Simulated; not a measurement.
# Ir8Pr4, PBE: a self-consistent calculation at fixed positions

Program: an electronic-structure code (development build), plane waves with its own PAW datasets. The cell is a known structure type with other elements put in, at an estimated volume. It was generated, and needn't be a real material.

## Input

Lengths are in Å, energies in eV and positions fractional. Keys for the starting density, mixing and convergence are left out.

```yaml
crystal:
  lattice:
    - [0.0, 3.80814125, 3.80814125]
    - [3.80814125, 0.0, 3.80814125]
    - [7.6162825, 7.6162825, 0.0]
  atoms:
    - { symbol: Ir, position: [0.625, 0.625, 0.3125] }
    - { symbol: Ir, position: [0.625, 0.625, 0.8125] }
    - { symbol: Ir, position: [0.125, 0.625, 0.3125] }
    - { symbol: Ir, position: [0.125, 0.625, 0.8125] }
    - { symbol: Ir, position: [0.625, 0.625, 0.0625] }
    - { symbol: Ir, position: [0.625, 0.625, 0.5625] }
    - { symbol: Ir, position: [0.625, 0.125, 0.3125] }
    - { symbol: Ir, position: [0.625, 0.125, 0.8125] }
    - { symbol: Pr, position: [0.0, 0.0, 0.0] }
    - { symbol: Pr, position: [0.0, 0.0, 0.5] }
    - { symbol: Pr, position: [0.25, 0.25, 0.125] }
    - { symbol: Pr, position: [0.25, 0.25, 0.625] }
kpoints:
  mp_grid: { grid: [4, 4, 2], shift: [0.0, 0.0, 0.5] }
magnetization:
  spin_polarized: true
scf:
  occupations: { method: fermi_dirac }
hamiltonian:
  pseudopotentials: { kind: paw }
  xc: pbe
basis:
  ecutwfc: 420
```

## Result

- Free energy: -123229.9582 eV per cell, -10269.1632 eV per atom (its zero depends on the PAW datasets)
- Energy extrapolated to zero smearing: -123229.5335 eV per cell
- Valence electrons: 188
- k-points at the start of the run: 5
- Spin: collinear
- Total spin moment of the cell: about 7.5 μB

Electrons near each atom are the smooth valence density's integral over a sphere (radii in Å: Ir 1.40, Pr 1.40). The spheres may overlap, only waves up to 11 Å⁻¹ are summed, and the values aren't ionic charges. The spin moments are the program's own, from other spheres that don't overlap.

| Atom | Electrons | Spin moment, μB |
|---|---|---|
| Ir 1 | 16.11 | -0.12 |
| Ir 2 | 16.11 | -0.12 |
| Ir 3 | 16.11 | -0.12 |
| Ir 4 | 16.11 | -0.12 |
| Ir 5 | 16.10 | -0.11 |
| Ir 6 | 16.10 | -0.11 |
| Ir 7 | 16.11 | -0.12 |
| Ir 8 | 16.11 | -0.12 |
| Pr 9 | 10.57 | 1.95 |
| Pr 10 | 10.57 | 1.95 |
| Pr 11 | 10.57 | 1.95 |
| Pr 12 | 10.57 | 1.95 |

Long-wave Fourier components of the smooth valence density, as its integral over the cell times exp(-iG·r), in electrons:

| h k l | d, Å | Re | Im |
|---|---|---|---|
| 0 0 2 | 4.397 | -20.1 | 20.1 |
| 0 1 0 | 4.397 | -20.1 | 20.1 |
| 1 0 0 | 4.397 | -20.1 | 20.1 |
| 1 1 2 | 4.397 | -20.1 | -20.1 |
| 1 2 2 | 2.693 | 18.6 | 0.00 |
| 2 1 2 | 2.693 | 18.6 | 0.00 |
| 0 1 -2 | 2.693 | 18.6 | 0.00 |
| 1 0 -2 | 2.693 | 18.6 | 0.00 |
| 1 1 4 | 2.693 | 18.6 | 0.00 |
| 1 -1 0 | 2.693 | 18.6 | 0.00 |
| 0 1 4 | 2.296 | 27.2 | 27.2 |
| 0 2 2 | 2.296 | 27.2 | 27.2 |
| 1 0 4 | 2.296 | 27.2 | 27.2 |
| 1 2 4 | 2.296 | 27.2 | -27.2 |

This state isn't known to be the ground state. An open f shell has many self-consistent states, and a run often ends in a higher one.
